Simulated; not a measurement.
# RhGaHSi, PBE: a self-consistent calculation at fixed positions

Program: an electronic-structure code (development build), plane waves with its own PAW datasets. The cell is a known structure type with other elements put in, then strained and with its atoms displaced. It was generated, and needn't be a real material.

## Input

Lengths are in Å, energies in eV and positions fractional. Keys for the starting density, mixing and convergence are left out.

```yaml
crystal:
  lattice:
    - [1.97497, 3.426811, -0.006745]
    - [-1.941269, 3.407354, 9.1e-05]
    - [-0.008165, -0.004588, 4.668888]
  atoms:
    - { symbol: Rh, position: [0.958117, 0.020843, 0.038752] }
    - { symbol: Ga, position: [0.66793, 0.62784, 0.56046] }
    - { symbol: H, position: [0.671888, 0.662511, 0.912877] }
    - { symbol: Si, position: [0.343108, 0.304826, 0.414288] }
kpoints:
  mp_grid: { grid: [5, 5, 4], shift: [0.5, 0.0, 0.5] }
magnetization:
  spin_polarized: false
scf:
  occupations: { method: fermi_dirac }
  lower_state_search: "off"
hamiltonian:
  pseudopotentials: { kind: paw }
  xc: pbe
basis:
  ecutwfc: 420
```

## Result

- Free energy: -10835.2107 eV per cell, -2708.8027 eV per atom (its zero depends on the PAW datasets)
- Energy extrapolated to zero smearing: -10835.1674 eV per cell
- Valence electrons: 35
- k-points at the start of the run: 50
- Spin: not polarised

Electrons near each atom are the smooth valence density's integral over a sphere (radii in Å: Rh 1.40, Ga 1.40, H 0.66, Si 1.40). The spheres may overlap, only waves up to 11 Å⁻¹ are summed, and the values aren't ionic charges.

| Atom | Electrons |
|---|---|
| Rh 1 | 15.84 |
| Ga 2 | 12.34 |
| H 3 | 0.61 |
| Si 4 | 3.30 |

Long-wave Fourier components of the smooth valence density, as its integral over the cell times exp(-iG·r), in electrons:

| h k l | d, Å | Re | Im |
|---|---|---|---|
| 0 0 1 | 4.669 | 2.00 | -0.09 |
| 1 1 0 | 3.417 | 7.74 | -7.17 |
| 1 0 0 | 3.412 | 5.47 | 10.9 |
| 0 1 0 | 3.383 | 4.09 | 4.63 |
| 1 0 -1 | 2.760 | 16.1 | 0.40 |
| 1 1 -1 | 2.760 | 8.02 | 11.2 |
| 1 1 1 | 2.755 | 15.9 | 4.74 |
| 1 0 1 | 2.750 | 10.6 | -7.27 |
| 0 1 1 | 2.742 | 11.8 | -10.6 |
| 0 1 -1 | 2.737 | 18.2 | -1.34 |
| 0 0 2 | 2.334 | 13.5 | -8.47 |
| 2 1 0 | 1.978 | 13.1 | 4.08 |
| 1 2 0 | 1.961 | 12.9 | 3.13 |
| 1 -1 0 | 1.958 | 13.0 | 0.81 |

This state isn't known to be the ground state.
